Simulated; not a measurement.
# S8Cu4Cd2Ge2, PBE: a self-consistent calculation at fixed positions

Program: an electronic-structure code (development build), plane waves with its own PAW datasets. The cell matches entry 2107119 of the Crystallography Open Database, at 0.972 times its volume per atom.

## Input

Lengths are in Å, energies in eV and positions fractional. Keys for the starting density, mixing and convergence are left out.

```yaml
crystal:
  lattice:
    - [7.619163, 0.0, 0.0]
    - [0.0, 6.492929, 0.0]
    - [0.0, 0.0, 6.239353]
  atoms:
    - { symbol: S, position: [0.226, 0.344, 0.359] }
    - { symbol: S, position: [0.274, 0.656, 0.859] }
    - { symbol: S, position: [0.774, 0.344, 0.359] }
    - { symbol: S, position: [0.726, 0.656, 0.859] }
    - { symbol: S, position: [0.0, 0.199, 0.838] }
    - { symbol: S, position: [0.5, 0.801, 0.338] }
    - { symbol: Cu, position: [0.252, 0.324, 0.0] }
    - { symbol: Cu, position: [0.248, 0.676, 0.5] }
    - { symbol: Cu, position: [0.748, 0.324, 0.0] }
    - { symbol: Cu, position: [0.752, 0.676, 0.5] }
    - { symbol: S, position: [0.0, 0.851, 0.394] }
    - { symbol: S, position: [0.5, 0.149, 0.894] }
    - { symbol: Cd, position: [0.0, 0.848, 0.995] }
    - { symbol: Cd, position: [0.5, 0.152, 0.495] }
    - { symbol: Ge, position: [0.0, 0.179, 0.49] }
    - { symbol: Ge, position: [0.5, 0.821, 0.99] }
kpoints:
  mp_grid: { grid: [3, 3, 3], shift: [0.0, 0.0, 0.5] }
magnetization:
  spin_polarized: false
scf:
  occupations: { method: fermi_dirac }
  lower_state_search: "off"
hamiltonian:
  pseudopotentials: { kind: paw }
  xc: pbe
basis:
  ecutwfc: 420
```

## Result

- Free energy: -58822.2250 eV per cell, -3676.3891 eV per atom (its zero depends on the PAW datasets)
- Energy extrapolated to zero smearing: -58822.2247 eV per cell
- Valence electrons: 192
- k-points at the start of the run: 8
- Spin: not polarised

Electrons near each atom are the smooth valence density's integral over a sphere (radii in Å: S 1.32, Cu 1.40, Cd 1.40, Ge 1.40). The spheres may overlap, only waves up to 11 Å⁻¹ are summed, and the values aren't ionic charges.

| Atom | Electrons |
|---|---|
| S 1 | 5.51 |
| S 2 | 5.51 |
| S 3 | 5.51 |
| S 4 | 5.51 |
| S 5 | 5.54 |
| S 6 | 5.54 |
| Cu 7 | 18.80 |
| Cu 8 | 18.80 |
| Cu 9 | 18.80 |
| Cu 10 | 18.80 |
| S 11 | 5.51 |
| S 12 | 5.51 |
| Cd 13 | 18.82 |
| Cd 14 | 18.82 |
| Ge 15 | 13.59 |
| Ge 16 | 13.59 |

Long-wave Fourier components of the smooth valence density, as its integral over the cell times exp(-iG·r), in electrons:

| h k l | d, Å | Re | Im |
|---|---|---|---|
| 0 1 0 | 6.493 | -2.25 | 0.00 |
| 1 1 0 | 4.942 | 0.00 | 3.60 |
| 1 -1 0 | 4.942 | 0.00 | -3.60 |
| 1 0 1 | 4.827 | 5.39 | -0.42 |
| 1 0 -1 | 4.827 | 5.39 | 0.42 |
| 0 1 1 | 4.499 | -1.96 | -13.0 |
| 0 1 -1 | 4.499 | 1.96 | -13.0 |
| 1 1 1 | 3.874 | 7.45 | 0.25 |
| 1 1 -1 | 3.874 | 7.45 | -0.25 |
| 1 -1 1 | 3.874 | 7.45 | 0.25 |
| 1 -1 -1 | 3.874 | 7.45 | -0.25 |
| 2 0 0 | 3.810 | -11.1 | 0.00 |
| 2 1 0 | 3.286 | 64.2 | 0.00 |
| 2 -1 0 | 3.286 | 64.2 | 0.00 |

This state isn't known to be the ground state.
